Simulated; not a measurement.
# Yb2Sn6, PBE +U: a self-consistent calculation at fixed positions

Program: an electronic-structure code (development build), plane waves with its own PAW datasets. The cell matches entry 1541117 of the Crystallography Open Database, at 1.005 times its volume per atom.

## Input

Lengths are in Å, energies in eV and positions fractional. Keys for the starting density, mixing and convergence are left out.

```yaml
crystal:
  lattice:
    - [4.86863603, 4.86863603, 0.0]
    - [0.0, 4.86863603, 4.86863603]
    - [4.86863603, 0.0, 4.86863603]
  atoms:
    - { symbol: Yb, position: [0.0, 0.0, 0.0] }
    - { symbol: Yb, position: [0.5, 0.5, 0.5] }
    - { symbol: Sn, position: [0.0, 0.5, 0.0] }
    - { symbol: Sn, position: [0.5, 0.0, 0.5] }
    - { symbol: Sn, position: [0.0, 0.0, 0.5] }
    - { symbol: Sn, position: [0.5, 0.5, 0.0] }
    - { symbol: Sn, position: [0.0, 0.5, 0.5] }
    - { symbol: Sn, position: [0.5, 0.0, 0.0] }
kpoints:
  mp_grid: { grid: [3, 3, 3], shift: [0.0, 0.0, 0.0] }
magnetization:
  spin_polarized: true
scf:
  occupations: { method: fermi_dirac }
hamiltonian:
  pseudopotentials: { kind: paw }
  xc: pbe
  hubbard:
    projectors: all-electron-ortho-atomic
    sites: [{ species: Yb, l: f, u_eff: 5.38 }]
basis:
  ecutwfc: 420
```

## Result

- Free energy: -63737.8128 eV per cell, -7967.2266 eV per atom (its zero depends on the PAW datasets)
- Energy extrapolated to zero smearing: -63737.7398 eV per cell
- Valence electrons: 132
- k-points at the start of the run: 4
- Spin: collinear, with every site's spin moment under 0.01 μB

Electrons near each atom are the smooth valence density's integral over a sphere (radii in Å: Yb 1.40, Sn 1.40). The spheres may overlap, only waves up to 11 Å⁻¹ are summed, and the values aren't ionic charges.

| Atom | Electrons |
|---|---|
| Yb 1 | 22.07 |
| Yb 2 | 22.07 |
| Sn 3 | 12.13 |
| Sn 4 | 12.13 |
| Sn 5 | 12.13 |
| Sn 6 | 12.13 |
| Sn 7 | 12.13 |
| Sn 8 | 12.13 |

Long-wave Fourier components of the smooth valence density, as its integral over the cell times exp(-iG·r), in electrons:

| h k l | d, Å | Re | Im |
|---|---|---|---|
| 1 1 0 | 4.869 | 18.5 | 0.00 |
| 0 1 1 | 4.869 | 18.5 | 0.00 |
| 1 0 1 | 4.869 | 18.5 | 0.00 |
| 1 2 1 | 3.443 | 17.3 | 0.00 |
| 1 -1 0 | 3.443 | 17.3 | 0.00 |
| 2 1 1 | 3.443 | 17.3 | 0.00 |
| 0 1 -1 | 3.443 | 17.3 | 0.00 |
| 1 0 -1 | 3.443 | 17.3 | 0.00 |
| 1 1 2 | 3.443 | 17.3 | 0.00 |
| 0 2 0 | 2.811 | 77.6 | 0.00 |
| 2 0 0 | 2.811 | 77.6 | 0.00 |
| 2 2 2 | 2.811 | 77.6 | 0.00 |
| 0 0 2 | 2.811 | 77.6 | 0.00 |
| 2 2 0 | 2.434 | 68.3 | 0.00 |

This state isn't known to be the ground state.
